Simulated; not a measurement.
# Si2Ru3Nd, revPBE: a self-consistent calculation at fixed positions

Program: an electronic-structure code (development build), plane waves with its own PAW datasets. The cell is a known structure type with other elements put in, at an estimated volume. It was generated, and needn't be a real material.

## Input

Lengths are in Å, energies in eV and positions fractional. Keys for the starting density, mixing and convergence are left out.

```yaml
crystal:
  lattice:
    - [2.95548, 5.119039, 0.0]
    - [-2.95548, 5.119039, 0.0]
    - [0.0, 0.0, 3.170089]
  atoms:
    - { symbol: Si, position: [0.3333, 0.3334, 0.0] }
    - { symbol: Si, position: [0.6666, 0.6667, 0.0] }
    - { symbol: Ru, position: [0.5, 0.5, 0.5] }
    - { symbol: Ru, position: [0.5, 0.0, 0.5] }
    - { symbol: Ru, position: [0.0, 0.5, 0.5] }
    - { symbol: Nd, position: [0.0, 0.0, 0.0] }
kpoints:
  mp_grid: { grid: [4, 4, 6], shift: [0.0, 0.0, 0.0] }
magnetization:
  spin_polarized: false
scf:
  occupations: { method: tetrahedron }
  lower_state_search: "off"
hamiltonian:
  pseudopotentials: { kind: paw }
  xc: revpbe
basis:
  ecutwfc: 420
```

## Result

- Free energy: -26267.3415 eV per cell, -4377.8903 eV per atom (its zero depends on the PAW datasets)
- Valence electrons: 70
- k-points at the start of the run: 28
- Spin: not polarised

Electrons near each atom are the smooth valence density's integral over a sphere (radii in Å: Si 1.40, Ru 1.40, Nd 1.40). The spheres may overlap, only waves up to 11 Å⁻¹ are summed, and the values aren't ionic charges.

| Atom | Electrons |
|---|---|
| Si 1 | 4.44 |
| Si 2 | 4.44 |
| Ru 3 | 15.53 |
| Ru 4 | 15.53 |
| Ru 5 | 15.53 |
| Nd 6 | 11.52 |

Long-wave Fourier components of the smooth valence density, as its integral over the cell times exp(-iG·r), in electrons:

| h k l | d, Å | Re | Im |
|---|---|---|---|
| 0 1 0 | 5.119 | -5.51 | 0.00 |
| 1 0 0 | 5.119 | -5.51 | 0.00 |
| 1 1 0 | 5.119 | -5.51 | 0.00 |
| 0 0 1 | 3.170 | -21.0 | 0.00 |
| 1 -1 0 | 2.955 | -1.24 | 0.00 |
| 1 2 0 | 2.955 | -1.24 | 0.00 |
| 2 1 0 | 2.955 | -1.24 | 0.00 |
| 0 1 1 | 2.695 | 13.5 | 0.00 |
| 0 1 -1 | 2.695 | 13.5 | 0.00 |
| 1 0 1 | 2.695 | 13.5 | 0.00 |
| 1 0 -1 | 2.695 | 13.5 | 0.00 |
| 1 1 1 | 2.695 | 13.5 | 0.00 |
| 1 1 -1 | 2.695 | 13.5 | 0.00 |
| 0 2 0 | 2.559 | 29.0 | 0.00 |

This state isn't known to be the ground state.
